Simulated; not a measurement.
# B3N6LiSr4, PBE: a self-consistent calculation at fixed positions

Program: an electronic-structure code (development build), plane waves with its own PAW datasets. The cell is a slab in vacuum. It was generated, and needn't be a real material.

## Input

Lengths are in Å, energies in eV and positions fractional. Keys for the starting density, mixing and convergence are left out.

```yaml
crystal:
  lattice:
    - [6.50861, 0.0, 0.0]
    - [-2.182157, 6.098567, 0.0]
    - [0.0, 0.0, 15.600016]
  atoms:
    - { symbol: B, position: [0.184263, 0.829599, 0.113399] }
    - { symbol: B, position: [0.894984, 0.07741, 0.284969] }
    - { symbol: B, position: [0.653771, 0.311242, 0.113122] }
    - { symbol: "N", position: [0.104596, 0.92325, 0.051973] }
    - { symbol: "N", position: [0.741836, 0.887261, 0.275123] }
    - { symbol: "N", position: [0.256567, 0.728078, 0.173936] }
    - { symbol: "N", position: [0.090952, 0.268371, 0.28924] }
    - { symbol: "N", position: [0.762186, 0.251988, 0.059029] }
    - { symbol: "N", position: [0.560331, 0.41224, 0.17515] }
    - { symbol: Li, position: [0.413993, 0.573542, 0.289779] }
    - { symbol: Sr, position: [0.172593, 0.325536, 0.105262] }
    - { symbol: Sr, position: [0.415009, 0.056225, 0.292922] }
    - { symbol: Sr, position: [0.921795, 0.569567, 0.279079] }
    - { symbol: Sr, position: [0.679637, 0.836153, 0.11238] }
kpoints:
  mp_grid: { grid: [3, 3, 1], shift: [0.0, 0.5, 0.0] }
magnetization:
  spin_polarized: false
scf:
  occupations: { method: fermi_dirac }
  lower_state_search: "off"
hamiltonian:
  pseudopotentials: { kind: paw }
  xc: pbe
basis:
  ecutwfc: 420
```

## Result

- Free energy: -17161.8787 eV per cell, -1225.8485 eV per atom (its zero depends on the PAW datasets)
- Energy extrapolated to zero smearing: -17161.8290 eV per cell
- Valence electrons: 82
- k-points at the start of the run: 5
- Spin: not polarised

Electrons near each atom are the smooth valence density's integral over a sphere (radii in Å: B 1.15, N 1.02, Li 1.40, Sr 1.40). The spheres may overlap, only waves up to 11 Å⁻¹ are summed, and the values aren't ionic charges.

| Atom | Electrons |
|---|---|
| B 1 | 4.52 |
| B 2 | 4.18 |
| B 3 | 4.57 |
| N 4 | 4.97 |
| N 5 | 5.10 |
| N 6 | 5.08 |
| N 7 | 4.88 |
| N 8 | 5.11 |
| N 9 | 4.96 |
| Li 10 | 2.55 |
| Sr 11 | 8.04 |
| Sr 12 | 8.01 |
| Sr 13 | 8.08 |
| Sr 14 | 8.03 |

Long-wave Fourier components of the smooth valence density, as its integral over the cell times exp(-iG·r), in electrons:

| h k l | d, Å | Re | Im |
|---|---|---|---|
| 0 0 1 | 15.600 | 25.8 | -62.2 |
| 0 0 2 | 7.800 | -23.1 | -22.6 |
| 1 0 0 | 6.128 | 3.44 | 0.96 |
| 0 1 0 | 6.099 | 3.54 | -1.95 |
| 1 0 1 | 5.704 | 2.10 | -0.39 |
| 1 0 -1 | 5.704 | 1.15 | 1.13 |
| 0 1 1 | 5.680 | 1.40 | -1.73 |
| 0 1 -1 | 5.680 | 1.39 | -0.43 |
| 1 -1 0 | 5.309 | -0.73 | 2.05 |
| 0 0 3 | 5.200 | 3.48 | -0.61 |
| 1 -1 1 | 5.026 | 3.36 | 1.87 |
| 1 -1 -1 | 5.026 | -0.73 | 0.34 |
| 1 0 2 | 4.819 | 2.19 | 2.11 |
| 1 0 -2 | 4.819 | 3.32 | -2.01 |

This state isn't known to be the ground state.
